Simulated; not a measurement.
# Mo2InO8RbN, r2SCAN: a self-consistent calculation at fixed positions

Program: an electronic-structure code (development build), plane waves with its own PAW datasets. The cell is a crystal's, with a point defect. It was generated, and needn't be a real material.

## Input

Lengths are in Å, energies in eV and positions fractional. Keys for the starting density, mixing and convergence are left out.

```yaml
crystal:
  lattice:
    - [5.830943, -0.057327, 0.001608]
    - [-2.965118, 5.20341, 0.033647]
    - [0.002108, 0.052131, 7.795654]
  atoms:
    - { symbol: Mo, position: [0.331674, 0.651246, 0.248347] }
    - { symbol: Mo, position: [0.641123, 0.326741, 0.757741] }
    - { symbol: In, position: [0.996405, 0.999421, 0.012409] }
    - { symbol: O, position: [0.325635, 0.679569, 0.503989] }
    - { symbol: O, position: [0.659205, 0.314983, 0.507026] }
    - { symbol: Rb, position: [0.995085, 0.989493, 0.507688] }
    - { symbol: O, position: [0.154623, 0.299384, 0.160971] }
    - { symbol: O, position: [0.713087, 0.84162, 0.186367] }
    - { symbol: O, position: [0.134264, 0.825608, 0.181821] }
    - { symbol: O, position: [0.30995, 0.14493, 0.839035] }
    - { symbol: O, position: [0.862094, 0.700788, 0.829594] }
    - { symbol: O, position: [0.86725, 0.145721, 0.833631] }
    - { symbol: "N", position: [0.809877, 0.328611, 0.104969] }
kpoints:
  mp_grid: { grid: [4, 4, 3], shift: [0.0, 0.0, 0.0] }
magnetization:
  spin_polarized: false
scf:
  occupations: { method: tetrahedron }
  lower_state_search: "off"
hamiltonian:
  pseudopotentials: { kind: paw }
  xc: r2scan
basis:
  ecutwfc: 500
```

## Result

- Free energy: -23747.9598 eV per cell, -1826.7661 eV per atom (its zero depends on the PAW datasets)
- Valence electrons: 103
- k-points at the start of the run: 26
- Spin: not polarised

Electrons near each atom are the smooth valence density's integral over a sphere (radii in Å: Mo 1.40, In 1.40, O 0.95, Rb 1.40, N 1.02). The spheres may overlap, only waves up to 11 Å⁻¹ are summed, and the values aren't ionic charges.

| Atom | Electrons |
|---|---|
| Mo 1 | 12.62 |
| Mo 2 | 12.80 |
| In 3 | 12.17 |
| O 4 | 5.44 |
| O 5 | 5.47 |
| Rb 6 | 7.46 |
| O 7 | 5.67 |
| O 8 | 5.66 |
| O 9 | 5.61 |
| O 10 | 5.75 |
| O 11 | 5.59 |
| O 12 | 5.59 |
| N 13 | 4.15 |

Long-wave Fourier components of the smooth valence density, as its integral over the cell times exp(-iG·r), in electrons:

| h k l | d, Å | Re | Im |
|---|---|---|---|
| 0 0 1 | 7.795 | 13.1 | -3.49 |
| 0 1 0 | 5.174 | 7.97 | -3.31 |
| 1 -1 0 | 5.122 | 7.14 | -1.74 |
| 1 0 0 | 5.038 | 11.6 | 3.19 |
| 0 1 1 | 4.337 | 31.3 | -2.00 |
| 1 -1 -1 | 4.292 | -12.6 | -2.15 |
| 0 1 -1 | 4.284 | -11.4 | -6.57 |
| 1 -1 1 | 4.269 | 34.2 | 1.21 |
| 1 0 1 | 4.245 | -4.52 | -0.05 |
| 1 0 -1 | 4.217 | 33.4 | 5.92 |
| 0 0 2 | 3.898 | -9.58 | -4.34 |
| 0 1 2 | 3.133 | 14.0 | -0.87 |
| 1 -1 -2 | 3.111 | 2.27 | -1.34 |
| 1 0 2 | 3.093 | 9.09 | -2.35 |

This state isn't known to be the ground state.
